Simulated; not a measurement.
# NaN, a composed functional: a self-consistent calculation at fixed positions

Program: an electronic-structure code (development build), plane waves with its own PAW datasets. The cell is a known structure type with other elements put in, at an estimated volume. It was generated, and needn't be a real material.

## Input

Lengths are in Å, energies in eV and positions fractional. Keys for the starting density, mixing and convergence are left out.

```yaml
crystal:
  lattice:
    - [0.0, 2.258039, 2.258039]
    - [2.258039, 0.0, 2.258039]
    - [2.258039, 2.258039, 0.0]
  atoms:
    - { symbol: Na, position: [0.0, 0.0, 0.0] }
    - { symbol: "N", position: [0.5, 0.5, 0.5] }
kpoints:
  mp_grid: { grid: [4, 4, 4], shift: [0, 0, 0] }
magnetization:
  spin_polarized: false
scf:
  occupations: { method: methfessel_paxton, width: 0.0355 }
hamiltonian:
  pseudopotentials: { kind: paw }
  xc: { preset: r2scan0, exx: 0.302 }
basis:
  ecutwfc: 500
```

## Result

The hybrid ran on the mesh above. Its free energy and density were then corrected to a 7×7×7 mesh, by adding the change that an r2SCAN run showed between the two meshes.

- Free energy: -1867.6076 eV per cell, -933.8038 eV per atom (its zero depends on the PAW datasets)
- Valence electrons: 14
- k-points at the start of the run: 8
- Spin: not polarised

Electrons near each atom are the smooth valence density's integral over a sphere (radii in Å: Na 1.40, N 1.02). The spheres may overlap, only waves up to 11 Å⁻¹ are summed, and the values aren't ionic charges.

| Atom | Electrons |
|---|---|
| Na 1 | 8.86 |
| N 2 | 4.37 |

Long-wave Fourier components of the smooth valence density, as its integral over the cell times exp(-iG·r), in electrons:

| h k l | d, Å | Re | Im |
|---|---|---|---|
| 0 0 1 | 2.607 | 3.43 | 0.00 |
| 0 1 0 | 2.607 | 3.43 | 0.00 |
| 1 0 0 | 2.607 | 3.43 | 0.00 |
| 1 1 1 | 2.607 | 3.43 | 0.00 |
| 0 1 1 | 2.258 | 8.15 | 0.00 |
| 1 0 1 | 2.258 | 8.15 | 0.00 |
| 1 1 0 | 2.258 | 8.15 | 0.00 |
| 1 2 1 | 1.597 | 5.50 | 0.00 |
| 2 1 1 | 1.597 | 5.50 | 0.00 |
| 0 1 -1 | 1.597 | 5.50 | 0.00 |
| 1 0 -1 | 1.597 | 5.50 | 0.00 |
| 1 1 2 | 1.597 | 5.50 | 0.00 |
| 1 -1 0 | 1.597 | 5.50 | 0.00 |
| 0 1 2 | 1.362 | 2.77 | 0.00 |

A later search on this cell and these settings reached a state 204 meV per atom lower, so the state above isn't the ground state.
